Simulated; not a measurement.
# Sb4Ti4, PBE with spin-orbit coupling: a self-consistent calculation at fixed positions

Program: an electronic-structure code (development build), plane waves with its own PAW datasets. The cell is a known structure type with other elements put in, at an estimated volume. It was generated, and needn't be a real material.

## Input

Lengths are in Å, energies in eV and positions fractional. Keys for the starting density, mixing and convergence are left out.

```yaml
crystal:
  lattice:
    - [2.08131484, 3.60493787, 0.0]
    - [-2.08131484, 3.60493787, 0.0]
    - [0.0, 0.0, 11.69164671]
  atoms:
    - { symbol: Sb, position: [0.3333, 0.3334, 0.125] }
    - { symbol: Sb, position: [0.3333, 0.3334, 0.625] }
    - { symbol: Sb, position: [0.6666, 0.6667, 0.375] }
    - { symbol: Sb, position: [0.6666, 0.6667, 0.875] }
    - { symbol: Ti, position: [0.0, 0.0, 0.0], spin: 1, spin_axis: [0.0, 0.0, 1.0] }
    - { symbol: Ti, position: [0.0, 0.0, 0.5], spin: 1, spin_axis: [0.0, 0.0, 1.0] }
    - { symbol: Ti, position: [0.0, 0.0, 0.25], spin: 1, spin_axis: [0.0, 0.0, 1.0] }
    - { symbol: Ti, position: [0.0, 0.0, 0.75], spin: 1, spin_axis: [0.0, 0.0, 1.0] }
kpoints:
  mp_grid: { grid: [5, 5, 2], shift: [0.0, 0.0, 0.0] }
magnetization:
  noncollinear: true
  spin_orbit: true
scf:
  occupations: { method: fermi_dirac }
hamiltonian:
  pseudopotentials: { kind: paw_fr }
  xc: pbe
basis:
  ecutwfc: 420
```

## Result

- Free energy: -35950.1903 eV per cell, -4493.7738 eV per atom (its zero depends on the PAW datasets)
- Energy extrapolated to zero smearing: -35950.0799 eV per cell
- Valence electrons: 108
- k-points at the start of the run: 30
- Spin: spinor wavefunctions, with every site's spin moment under 0.01 μB

Electrons near each atom are the smooth valence density's integral over a sphere (radii in Å: Sb 1.40, Ti 1.40). The spheres may overlap, only waves up to 11 Å⁻¹ are summed, and the values aren't ionic charges.

| Atom | Electrons |
|---|---|
| Sb 1 | 13.32 |
| Sb 2 | 13.32 |
| Sb 3 | 13.32 |
| Sb 4 | 13.32 |
| Ti 5 | 10.90 |
| Ti 6 | 10.90 |
| Ti 7 | 10.90 |
| Ti 8 | 10.90 |

Long-wave Fourier components of the smooth valence density, as its integral over the cell times exp(-iG·r), in electrons:

| h k l | d, Å | Re | Im |
|---|---|---|---|
| 0 1 0 | 3.605 | 12.8 | 0.01 |
| 1 0 0 | 3.605 | 12.8 | -0.01 |
| 1 1 0 | 3.605 | 12.9 | 0.00 |
| 0 1 2 | 3.068 | -31.3 | 0.01 |
| 0 1 -2 | 3.068 | 31.3 | -0.01 |
| 1 0 2 | 3.068 | -31.3 | -0.01 |
| 1 0 -2 | 3.068 | 31.3 | 0.01 |
| 1 1 2 | 3.068 | 31.3 | 0.00 |
| 1 1 -2 | 3.068 | -31.3 | 0.00 |
| 0 0 4 | 2.923 | -6.92 | 0.00 |
| 0 1 4 | 2.270 | 35.6 | 0.00 |
| 0 1 -4 | 2.270 | 35.6 | 0.00 |
| 1 0 4 | 2.270 | 35.6 | 0.00 |
| 1 0 -4 | 2.270 | 35.6 | 0.00 |

This state isn't known to be the ground state.
